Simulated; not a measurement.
# NGeCa3, PBE: a self-consistent calculation at fixed positions

Program: an electronic-structure code (development build), plane waves with its own PAW datasets. The cell is strained, with displaced atoms. It was generated, and needn't be a real material.

## Input

Lengths are in Å, energies in eV and positions fractional. Keys for the starting density, mixing and convergence are left out.

```yaml
crystal:
  lattice:
    - [4.821052, 0.009446, 0.019744]
    - [0.009446, 4.919045, -0.021286]
    - [0.019744, -0.021286, 4.698242]
  atoms:
    - { symbol: "N", position: [0.499325, 0.505399, 0.508777] }
    - { symbol: Ge, position: [0.985824, 0.97249, 0.993889] }
    - { symbol: Ca, position: [0.990649, 0.484021, 0.519114] }
    - { symbol: Ca, position: [0.468063, 0.001012, 0.49577] }
    - { symbol: Ca, position: [0.482404, 0.525856, 0.01784] }
kpoints:
  mp_grid: { grid: [4, 4, 4], shift: [0.5, 0.5, 0.5] }
magnetization:
  spin_polarized: false
scf:
  occupations: { method: fermi_dirac }
  lower_state_search: "off"
hamiltonian:
  pseudopotentials: { kind: paw }
  xc: pbe
basis:
  ecutwfc: 420
```

## Result

- Free energy: -10133.1207 eV per cell, -2026.6241 eV per atom (its zero depends on the PAW datasets)
- Energy extrapolated to zero smearing: -10133.0550 eV per cell
- Valence electrons: 49
- k-points at the start of the run: 32
- Spin: not polarised

Electrons near each atom are the smooth valence density's integral over a sphere (radii in Å: N 1.02, Ge 1.40, Ca 1.40). The spheres may overlap, only waves up to 11 Å⁻¹ are summed, and the values aren't ionic charges.

| Atom | Electrons |
|---|---|
| N 1 | 4.76 |
| Ge 2 | 12.75 |
| Ca 3 | 8.55 |
| Ca 4 | 8.51 |
| Ca 5 | 8.61 |

Long-wave Fourier components of the smooth valence density, as its integral over the cell times exp(-iG·r), in electrons:

| h k l | d, Å | Re | Im |
|---|---|---|---|
| 0 1 0 | 4.919 | -0.28 | 2.67 |
| 1 0 0 | 4.821 | -0.07 | -0.86 |
| 0 0 1 | 4.698 | -0.14 | 0.57 |
| 1 1 0 | 3.450 | 8.03 | 0.07 |
| 1 -1 0 | 3.436 | 8.05 | -0.07 |
| 0 1 -1 | 3.413 | 7.93 | 3.35 |
| 0 1 1 | 3.382 | 8.10 | 3.25 |
| 1 0 1 | 3.379 | 7.87 | 2.88 |
| 1 0 -1 | 3.351 | 8.20 | -0.64 |
| 1 -1 1 | 2.790 | 21.5 | 0.85 |
| 1 1 -1 | 2.781 | 21.2 | 4.60 |
| 1 1 1 | 2.780 | 21.1 | 3.49 |
| 1 -1 -1 | 2.758 | 21.0 | 1.89 |
| 0 2 0 | 2.459 | 24.5 | 2.04 |

This state isn't known to be the ground state.
